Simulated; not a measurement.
# Ba2Cu3Br2S4, PBEsol: a self-consistent calculation at fixed positions

Program: an electronic-structure code (development build), plane waves with its own PAW datasets. The cell is a known structure type with other elements put in, then strained and with its atoms displaced. It was generated, and needn't be a real material.

## Input

Lengths are in Å, energies in eV and positions fractional. Keys for the starting density, mixing and convergence are left out.

```yaml
crystal:
  lattice:
    - [0.005042, 5.993453, 0.068642]
    - [5.952597, 0.005042, 0.024082]
    - [2.947177, 2.909052, -7.835773]
  atoms:
    - { symbol: Ba, position: [0.40541, 0.398478, 0.299112] }
    - { symbol: Ba, position: [0.645247, 0.597975, 0.725872] }
    - { symbol: Cu, position: [0.514906, 0.991382, 0.007274] }
    - { symbol: Cu, position: [0.960948, 0.489561, 0.008868] }
    - { symbol: Cu, position: [0.02698, 0.019046, 0.998598] }
    - { symbol: Br, position: [0.720235, 0.220803, 0.504371] }
    - { symbol: Br, position: [0.249712, 0.77147, 0.489468] }
    - { symbol: S, position: [0.273079, 0.256171, 0.002087] }
    - { symbol: S, position: [0.256044, 0.728951, 0.014959] }
    - { symbol: S, position: [0.731651, 0.735471, 0.99964] }
    - { symbol: S, position: [0.733109, 0.203725, 0.033781] }
kpoints:
  mp_grid: { grid: [3, 3, 3], shift: [0.0, 0.5, 0.0] }
magnetization:
  spin_polarized: false
scf:
  occupations: { method: fermi_dirac }
  lower_state_search: "off"
hamiltonian:
  pseudopotentials: { kind: paw }
  xc: pbesol
basis:
  ecutwfc: 420
```

## Result

- Free energy: -40512.4121 eV per cell, -3682.9466 eV per atom (its zero depends on the PAW datasets)
- Energy extrapolated to zero smearing: -40512.3838 eV per cell
- Valence electrons: 115
- k-points at the start of the run: 14
- Spin: not polarised

Electrons near each atom are the smooth valence density's integral over a sphere (radii in Å: Ba 1.40, Cu 1.40, Br 1.40, S 1.32). The spheres may overlap, only waves up to 11 Å⁻¹ are summed, and the values aren't ionic charges.

| Atom | Electrons |
|---|---|
| Ba 1 | 7.41 |
| Ba 2 | 7.37 |
| Cu 3 | 19.79 |
| Cu 4 | 19.26 |
| Cu 5 | 19.25 |
| Br 6 | 6.09 |
| Br 7 | 6.07 |
| S 8 | 5.69 |
| S 9 | 5.55 |
| S 10 | 5.92 |
| S 11 | 6.05 |

Long-wave Fourier components of the smooth valence density, as its integral over the cell times exp(-iG·r), in electrons:

| h k l | d, Å | Re | Im |
|---|---|---|---|
| 0 0 1 | 7.880 | 59.4 | -3.35 |
| 1 0 0 | 5.644 | 3.62 | 4.41 |
| 0 1 0 | 5.583 | 7.86 | -2.20 |
| 1 0 1 | 5.559 | 9.32 | 4.65 |
| 0 1 1 | 5.554 | 10.1 | -1.63 |
| 1 1 1 | 4.226 | -15.4 | -10.1 |
| 1 -1 0 | 4.220 | -14.2 | -2.78 |
| 1 0 -1 | 3.996 | 23.0 | 1.99 |
| 0 1 -1 | 3.955 | 22.4 | -1.36 |
| 0 0 2 | 3.940 | 61.9 | -3.48 |
| 0 1 2 | 3.923 | 25.4 | -2.92 |
| 1 0 2 | 3.906 | 24.3 | -0.36 |
| 1 1 0 | 3.759 | -6.09 | -6.37 |
| 1 -1 -1 | 3.736 | -10.5 | -2.37 |

This state isn't known to be the ground state.
